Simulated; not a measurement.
# O2C2NPH6F2, r2SCAN: a self-consistent calculation at fixed positions

Program: an electronic-structure code (development build), plane waves with its own PAW datasets. The system is an isolated atom, molecule or cluster in a periodic box.

## Input

Lengths are in Å, energies in eV and positions fractional. Keys for the starting density, mixing and convergence are left out.

```yaml
crystal:
  lattice:
    - [16.654011, 0.0, 0.0]
    - [0.0, 16.116603, 0.0]
    - [0.0, 0.0, 15.686997]
  atoms:
    - { symbol: O, position: [0.557484283, 0.371927815, 0.437885975] }
    - { symbol: C, position: [0.585524968, 0.44337431, 0.476566564] }
    - { symbol: "N", position: [0.608536139, 0.426820536, 0.563268122] }
    - { symbol: P, position: [0.510305203, 0.526090081, 0.464167234] }
    - { symbol: O, position: [0.555218698, 0.590256765, 0.54625068] }
    - { symbol: C, position: [0.435620714, 0.481025879, 0.535400502] }
    - { symbol: H, position: [0.552128737, 0.372069851, 0.382113472] }
    - { symbol: H, position: [0.64000008, 0.468996905, 0.437149239] }
    - { symbol: H, position: [0.561474974, 0.428486566, 0.599851108] }
    - { symbol: H, position: [0.640073937, 0.482333191, 0.585283911] }
    - { symbol: H, position: [0.516033529, 0.628072185, 0.569632818] }
    - { symbol: F, position: [0.359926063, 0.497101551, 0.514748791] }
    - { symbol: F, position: [0.447052621, 0.502083401, 0.617886528] }
    - { symbol: H, position: [0.436717004, 0.405790874, 0.532282573] }
kpoints:
  mp_grid: { grid: [1, 1, 1], shift: [0.0, 0.0, 0.0] }
magnetization:
  spin_polarized: false
scf:
  occupations: { method: gaussian, width: 0.0861 }
  lower_state_search: "off"
hamiltonian:
  pseudopotentials: { kind: paw }
  xc: r2scan
basis:
  ecutwfc: 500
```

## Result

- Free energy: -4496.3859 eV per cell, -321.1704 eV per atom (its zero depends on the PAW datasets)
- Energy extrapolated to zero smearing: -4496.3859 eV per cell
- Valence electrons: 50
- k-points at the start of the run: 1
- Spin: not polarised

Electrons near each atom are the smooth valence density's integral over a sphere (radii in Å: O 0.95, C 1.06, N 1.02, P 1.39, H 0.66, F 0.96). The spheres may overlap, only waves up to 11 Å⁻¹ are summed, and the values aren't ionic charges.

| Atom | Electrons |
|---|---|
| O 1 | 6.12 |
| C 2 | 4.85 |
| N 3 | 5.49 |
| P 4 | 5.38 |
| O 5 | 5.86 |
| C 6 | 5.22 |
| H 7 | 1.31 |
| H 8 | 0.81 |
| H 9 | 1.06 |
| H 10 | 0.83 |
| H 11 | 1.05 |
| F 12 | 6.90 |
| F 13 | 6.88 |
| H 14 | 0.77 |

Long-wave Fourier components of the smooth valence density, as its integral over the cell times exp(-iG·r), in electrons:

| h k l | d, Å | Re | Im |
|---|---|---|---|
| 1 0 0 | 16.654 | -42.6 | 2.31 |
| 0 1 0 | 16.117 | -44.7 | -5.65 |
| 0 0 1 | 15.687 | -45.2 | 6.61 |
| 1 1 0 | 11.582 | 40.4 | 3.84 |
| 1 -1 0 | 11.582 | 35.3 | -5.18 |
| 1 0 1 | 11.419 | 40.0 | -7.72 |
| 1 0 -1 | 11.419 | 36.8 | 3.50 |
| 0 1 1 | 11.241 | 38.4 | -1.76 |
| 0 1 -1 | 11.241 | 42.3 | 11.9 |
| 1 1 1 | 9.317 | -35.8 | 1.87 |
| 1 1 -1 | 9.317 | -36.7 | -8.66 |
| 1 -1 1 | 9.317 | -35.3 | 11.0 |
| 1 -1 -1 | 9.317 | -28.4 | -1.78 |
| 2 0 0 | 8.327 | 24.8 | -5.12 |

This state isn't known to be the ground state.
